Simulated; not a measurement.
# MgCd, a composed functional: a self-consistent calculation at fixed positions

Program: an electronic-structure code (development build), plane waves with its own PAW datasets. The cell is a crystal's, with a point defect. It was generated, and needn't be a real material.

## Input

Lengths are in Å, energies in eV and positions fractional. Keys for the starting density, mixing and convergence are left out.

```yaml
crystal:
  lattice:
    - [3.57182, 0.036679, -0.009225]
    - [0.036679, 3.531819, -0.016811]
    - [-0.009225, -0.016811, 3.505825]
  atoms:
    - { symbol: Mg, position: [0.044418, 0.926484, 0.018292] }
    - { symbol: Cd, position: [0.536241, 0.501988, 0.445652] }
kpoints:
  mp_grid: { grid: [5, 5, 5], shift: [0.5, 0.0, 0.0] }
magnetization:
  spin_polarized: false
scf:
  occupations: { method: fermi_dirac }
  lower_state_search: "off"
hamiltonian:
  pseudopotentials: { kind: paw }
  xc: { exchange: { rpbe: 0.39, b88: 0.61 }, correlation: pbe }
basis:
  ecutwfc: 420
```

## Result

- Free energy: -10195.4845 eV per cell, -5097.7422 eV per atom (its zero depends on the PAW datasets)
- Energy extrapolated to zero smearing: -10195.4745 eV per cell
- Valence electrons: 30
- k-points at the start of the run: 63
- Spin: not polarised

Electrons near each atom are the smooth valence density's integral over a sphere (radii in Å: Mg 1.40, Cd 1.40). The spheres may overlap, only waves up to 11 Å⁻¹ are summed, and the values aren't ionic charges.

| Atom | Electrons |
|---|---|
| Mg 1 | 8.86 |
| Cd 2 | 18.78 |

Long-wave Fourier components of the smooth valence density, as its integral over the cell times exp(-iG·r), in electrons:

| h k l | d, Å | Re | Im |
|---|---|---|---|
| 1 0 0 | 3.571 | -7.27 | 1.28 |
| 0 1 0 | 3.531 | -8.09 | 3.58 |
| 0 0 1 | 3.506 | -6.45 | -5.85 |
| 1 1 0 | 2.537 | 17.9 | -1.62 |
| 1 0 -1 | 2.508 | 16.2 | -7.34 |
| 0 1 -1 | 2.500 | 16.3 | -0.50 |
| 1 0 1 | 2.495 | 17.5 | -1.16 |
| 1 -1 0 | 2.486 | 16.0 | -6.82 |
| 0 1 1 | 2.476 | 17.0 | 5.91 |
| 1 1 -1 | 2.066 | -2.37 | 6.99 |
| 1 1 1 | 2.045 | -3.58 | -0.56 |
| 1 -1 1 | 2.031 | -5.49 | -5.58 |
| 1 -1 -1 | 2.025 | -3.23 | 1.53 |
| 2 0 0 | 1.786 | 11.6 | -6.31 |

This state isn't known to be the ground state.
